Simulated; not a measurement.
# YGe2Rh2, r2SCAN with spin-orbit coupling: a self-consistent calculation at fixed positions

Program: an electronic-structure code (development build), plane waves with its own PAW datasets. The cell is strained, with displaced atoms. It was generated, and needn't be a real material.

## Input

Lengths are in Å, energies in eV and positions fractional. Keys for the starting density, mixing and convergence are left out.

```yaml
crystal:
  lattice:
    - [0.014598, 4.063177, 0.000162]
    - [4.177941, 0.014598, 0.020998]
    - [2.070152, 2.038686, -5.061461]
  atoms:
    - { symbol: "Y", position: [0.028396, 0.972261, 0.999814] }
    - { symbol: Ge, position: [0.305171, 0.322006, 0.280578] }
    - { symbol: Ge, position: [0.613326, 0.596477, 0.806343] }
    - { symbol: Rh, position: [0.792236, 0.240901, 0.514], spin: 1, spin_axis: [0.35471, 0.34932, -0.86727] }
    - { symbol: Rh, position: [0.206835, 0.727144, 0.516623], spin: 1, spin_axis: [0.35471, 0.34932, -0.86727] }
kpoints:
  mp_grid: { grid: [5, 5, 4], shift: [0.0, 0.5, 0.0] }
magnetization:
  noncollinear: true
  spin_orbit: true
scf:
  occupations: { method: fermi_dirac }
hamiltonian:
  pseudopotentials: { kind: paw_fr }
  xc: r2scan
basis:
  ecutwfc: 500
```

## Result

- Free energy: -25274.8573 eV per cell, -5054.9715 eV per atom (its zero depends on the PAW datasets)
- Energy extrapolated to zero smearing: -25274.8158 eV per cell
- Valence electrons: 73
- k-points at the start of the run: 100
- Spin: spinor wavefunctions, with every site's spin moment under 0.01 μB

Electrons near each atom are the smooth valence density's integral over a sphere (radii in Å: Y 1.40, Ge 1.40, Rh 1.40). The spheres may overlap, only waves up to 11 Å⁻¹ are summed, and the values aren't ionic charges.

| Atom | Electrons |
|---|---|
| Y 1 | 8.82 |
| Ge 2 | 14.11 |
| Ge 3 | 13.40 |
| Rh 4 | 16.81 |
| Rh 5 | 16.58 |

Long-wave Fourier components of the smooth valence density, as its integral over the cell times exp(-iG·r), in electrons:

| h k l | d, Å | Re | Im |
|---|---|---|---|
| 0 0 1 | 5.072 | -18.6 | 2.24 |
| 0 1 0 | 3.877 | -8.33 | -2.55 |
| 0 1 1 | 3.849 | -10.3 | 1.48 |
| 1 0 0 | 3.772 | 1.28 | -4.27 |
| 1 0 1 | 3.772 | -18.9 | -0.26 |
| 1 1 1 | 2.923 | 2.41 | 4.15 |
| 1 -1 0 | 2.902 | 3.28 | 0.29 |
| 0 1 -1 | 2.641 | 16.3 | 7.35 |
| 0 1 2 | 2.615 | 12.7 | -1.84 |
| 1 0 -1 | 2.599 | 11.0 | 5.64 |
| 1 0 2 | 2.599 | 16.1 | -3.79 |
| 1 1 0 | 2.540 | 17.6 | -0.49 |
| 0 0 2 | 2.536 | 7.26 | 5.58 |
| 1 -1 1 | 2.527 | 24.4 | -5.72 |

This state isn't known to be the ground state.
